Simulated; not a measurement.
# Mg3Tl3Dy3, PBE: a self-consistent calculation at fixed positions

Program: an electronic-structure code (development build), plane waves with its own PAW datasets. The cell is disordered. It was generated, and needn't be a real material.

## Input

Lengths are in Å, energies in eV and positions fractional. Keys for the starting density, mixing and convergence are left out.

```yaml
crystal:
  lattice:
    - [7.082716, -0.777552, -1.059878]
    - [0.987835, 5.587467, -0.463643]
    - [-1.218193, 0.379853, 6.107758]
  atoms:
    - { symbol: Mg, position: [0.077307, 0.342093, 0.600385] }
    - { symbol: Mg, position: [0.830031, 0.626057, 0.265554] }
    - { symbol: Mg, position: [0.404011, 0.539806, 0.260706] }
    - { symbol: Tl, position: [0.342539, 0.979331, 0.815863] }
    - { symbol: Tl, position: [0.780681, 0.079696, 0.091126] }
    - { symbol: Tl, position: [0.009089, 0.66198, 0.936568] }
    - { symbol: Dy, position: [0.557795, 0.498545, 0.784259] }
    - { symbol: Dy, position: [0.74574, 0.017368, 0.579128] }
    - { symbol: Dy, position: [0.241894, 0.055614, 0.262412] }
kpoints:
  mp_grid: { grid: [3, 3, 3], shift: [0.0, 0.5, 0.5] }
magnetization:
  spin_polarized: false
scf:
  occupations: { method: fermi_dirac, width: 0.1414 }
hamiltonian:
  pseudopotentials: { kind: paw }
  xc: pbe
basis:
  ecutwfc: 420
```

## Result

- Free energy: -71909.8066 eV per cell, -7989.9785 eV per atom (its zero depends on the PAW datasets)
- Energy extrapolated to zero smearing: -71907.9883 eV per cell
- Valence electrons: 129
- k-points at the start of the run: 14
- Spin: not polarised

Electrons near each atom are the smooth valence density's integral over a sphere (radii in Å: Mg 1.40, Tl 1.40, Dy 1.40). The spheres may overlap, only waves up to 11 Å⁻¹ are summed, and the values aren't ionic charges.

| Atom | Electrons |
|---|---|
| Mg 1 | 9.00 |
| Mg 2 | 9.01 |
| Mg 3 | 8.94 |
| Tl 4 | 11.40 |
| Tl 5 | 11.46 |
| Tl 6 | 11.45 |
| Dy 7 | 17.93 |
| Dy 8 | 17.93 |
| Dy 9 | 17.92 |

Long-wave Fourier components of the smooth valence density, as its integral over the cell times exp(-iG·r), in electrons:

| h k l | d, Å | Re | Im |
|---|---|---|---|
| 1 0 0 | 6.755 | -4.10 | 5.91 |
| 0 0 1 | 5.860 | 1.92 | 3.67 |
| 0 1 0 | 5.674 | 10.8 | -1.45 |
| 1 0 -1 | 5.434 | 11.7 | 6.51 |
| 1 1 0 | 4.484 | 1.43 | -1.07 |
| 1 -1 0 | 4.218 | 11.0 | -3.88 |
| 0 1 -1 | 4.137 | -7.98 | 19.5 |
| 1 1 -1 | 4.085 | 13.0 | -6.71 |
| 0 1 1 | 4.017 | -5.98 | 1.51 |
| 1 0 1 | 3.829 | -11.4 | -13.7 |
| 1 -1 -1 | 3.781 | 3.27 | -14.2 |
| 2 0 -1 | 3.483 | -8.16 | -18.1 |
| 2 0 0 | 3.377 | -16.8 | 5.10 |
| 1 1 1 | 3.197 | 1.72 | 5.28 |

This state isn't known to be the ground state.
